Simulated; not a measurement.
# K2OsBr6, PBE: a self-consistent calculation at fixed positions

Program: an electronic-structure code (development build), plane waves with its own PAW datasets. The cell is strained, with displaced atoms. It was generated, and needn't be a real material.

## Input

Lengths are in Å, energies in eV and positions fractional. Keys for the starting density, mixing and convergence are left out.

```yaml
crystal:
  lattice:
    - [-0.21297, 4.992303, 5.124366]
    - [5.050454, 0.121401, 4.789995]
    - [5.221783, 4.829261, -0.049928]
  atoms:
    - { symbol: K, position: [0.243907, 0.208975, 0.239762] }
    - { symbol: K, position: [0.765112, 0.766767, 0.74086] }
    - { symbol: Os, position: [0.005158, 0.004246, 0.982964] }
    - { symbol: Br, position: [0.734537, 0.250225, 0.298004] }
    - { symbol: Br, position: [0.266963, 0.7428, 0.233511] }
    - { symbol: Br, position: [0.237905, 0.746168, 0.745234] }
    - { symbol: Br, position: [0.749255, 0.260148, 0.748196] }
    - { symbol: Br, position: [0.235064, 0.244438, 0.760745] }
    - { symbol: Br, position: [0.77943, 0.744804, 0.236801] }
kpoints:
  mp_grid: { grid: [3, 3, 3], shift: [0.0, 0.0, 0.0] }
magnetization:
  spin_polarized: false
scf:
  occupations: { method: fermi_dirac }
  lower_state_search: "off"
hamiltonian:
  pseudopotentials: { kind: paw }
  xc: pbe
basis:
  ecutwfc: 420
```

## Result

- Free energy: -31165.8852 eV per cell, -3462.8761 eV per atom (its zero depends on the PAW datasets)
- Energy extrapolated to zero smearing: -31165.7596 eV per cell
- Valence electrons: 76
- k-points at the start of the run: 14
- Spin: not polarised

Electrons near each atom are the smooth valence density's integral over a sphere (radii in Å: K 1.40, Os 1.40, Br 1.40). The spheres may overlap, only waves up to 11 Å⁻¹ are summed, and the values aren't ionic charges.

| Atom | Electrons |
|---|---|
| K 1 | 7.82 |
| K 2 | 7.81 |
| Os 3 | 14.82 |
| Br 4 | 6.02 |
| Br 5 | 6.13 |
| Br 6 | 6.07 |
| Br 7 | 6.18 |
| Br 8 | 6.22 |
| Br 9 | 6.17 |

Long-wave Fourier components of the smooth valence density, as its integral over the cell times exp(-iG·r), in electrons:

| h k l | d, Å | Re | Im |
|---|---|---|---|
| 1 0 0 | 6.064 | 15.5 | -0.48 |
| 0 0 1 | 5.795 | 13.0 | 1.62 |
| 1 1 1 | 5.747 | 9.14 | 0.24 |
| 0 1 0 | 5.550 | 15.2 | -0.15 |
| 0 1 1 | 5.231 | 9.67 | 1.37 |
| 1 1 0 | 4.966 | 9.46 | -0.88 |
| 1 0 1 | 4.844 | 8.65 | -0.44 |
| 1 0 -1 | 3.744 | 14.9 | -4.77 |
| 2 1 1 | 3.571 | 13.9 | 2.18 |
| 1 -1 0 | 3.563 | 14.2 | -2.09 |
| 1 1 2 | 3.545 | 14.2 | 4.39 |
| 1 2 1 | 3.474 | 13.1 | 2.00 |
| 0 1 -1 | 3.372 | 13.6 | 0.10 |
| 1 -1 -1 | 3.207 | 12.4 | -1.11 |

This state isn't known to be the ground state.
